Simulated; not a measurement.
# Si4N6Na2Ge, a composed functional: a self-consistent calculation at fixed positions

Program: an electronic-structure code (development build), plane waves with its own PAW datasets. The cell is a crystal's, with a point defect. It was generated, and needn't be a real material.

## Input

Lengths are in Å, energies in eV and positions fractional. Keys for the starting density, mixing and convergence are left out.

```yaml
crystal:
  lattice:
    - [5.012329, 2.90561, -0.029294]
    - [4.994076, -2.874199, 0.000912]
    - [0.014623, 0.02678, -5.153203]
  atoms:
    - { symbol: Si, position: [0.023288, 0.32824, 0.012687] }
    - { symbol: Si, position: [0.972654, 0.681078, 0.514477] }
    - { symbol: Si, position: [0.683276, 0.975931, 0.002049] }
    - { symbol: Si, position: [0.334303, 0.009332, 0.50845] }
    - { symbol: "N", position: [0.077914, 0.371688, 0.635177] }
    - { symbol: "N", position: [0.915576, 0.636285, 0.119747] }
    - { symbol: "N", position: [0.630101, 0.925041, 0.619967] }
    - { symbol: "N", position: [0.370913, 0.083923, 0.127714] }
    - { symbol: "N", position: [0.199299, 0.800256, 0.521112] }
    - { symbol: "N", position: [0.806785, 0.184669, 0.022256] }
    - { symbol: Na, position: [0.358805, 0.640632, 0.007292] }
    - { symbol: Na, position: [0.671883, 0.33158, 0.531429] }
    - { symbol: Ge, position: [0.336286, 0.21512, 0.775493] }
kpoints:
  mp_grid: { grid: [4, 4, 4], shift: [0.5, 0.5, 0.0] }
magnetization:
  spin_polarized: false
scf:
  occupations: { method: fermi_dirac }
  lower_state_search: "off"
hamiltonian:
  pseudopotentials: { kind: paw }
  xc: { exchange: { pbe: 0.65, rpw86: 0.35 }, correlation: pbe }
basis:
  ecutwfc: 420
```

## Result

- Free energy: -12147.7642 eV per cell, -934.4434 eV per atom (its zero depends on the PAW datasets)
- Energy extrapolated to zero smearing: -12147.7384 eV per cell
- Valence electrons: 78
- k-points at the start of the run: 32
- Spin: not polarised

Electrons near each atom are the smooth valence density's integral over a sphere (radii in Å: Si 1.40, N 1.02, Na 1.40, Ge 1.40). The spheres may overlap, only waves up to 11 Å⁻¹ are summed, and the values aren't ionic charges.

| Atom | Electrons |
|---|---|
| Si 1 | 5.35 |
| Si 2 | 4.88 |
| Si 3 | 5.39 |
| Si 4 | 5.97 |
| N 5 | 5.68 |
| N 6 | 5.13 |
| N 7 | 5.33 |
| N 8 | 5.19 |
| N 9 | 5.04 |
| N 10 | 5.06 |
| Na 11 | 8.34 |
| Na 12 | 8.39 |
| Ge 13 | 16.39 |

Long-wave Fourier components of the smooth valence density, as its integral over the cell times exp(-iG·r), in electrons:

| h k l | d, Å | Re | Im |
|---|---|---|---|
| 0 0 1 | 5.153 | 2.32 | 13.5 |
| 1 0 0 | 5.018 | -7.71 | -9.28 |
| 1 1 0 | 5.003 | -8.75 | 4.31 |
| 0 1 0 | 4.991 | 1.53 | -12.1 |
| 1 0 1 | 3.617 | 5.93 | -10.6 |
| 1 1 1 | 3.600 | -4.97 | -7.93 |
| 0 1 -1 | 3.596 | -13.0 | -0.12 |
| 1 1 -1 | 3.579 | 1.66 | 10.2 |
| 0 1 1 | 3.574 | 11.3 | 3.08 |
| 1 0 -1 | 3.574 | -9.00 | 0.66 |
| 2 1 0 | 2.897 | -3.57 | 6.77 |
| 1 -1 0 | 2.890 | -7.65 | -5.70 |
| 1 2 0 | 2.881 | -9.58 | 9.10 |
| 0 0 2 | 2.576 | 11.5 | -14.3 |

This state isn't known to be the ground state.
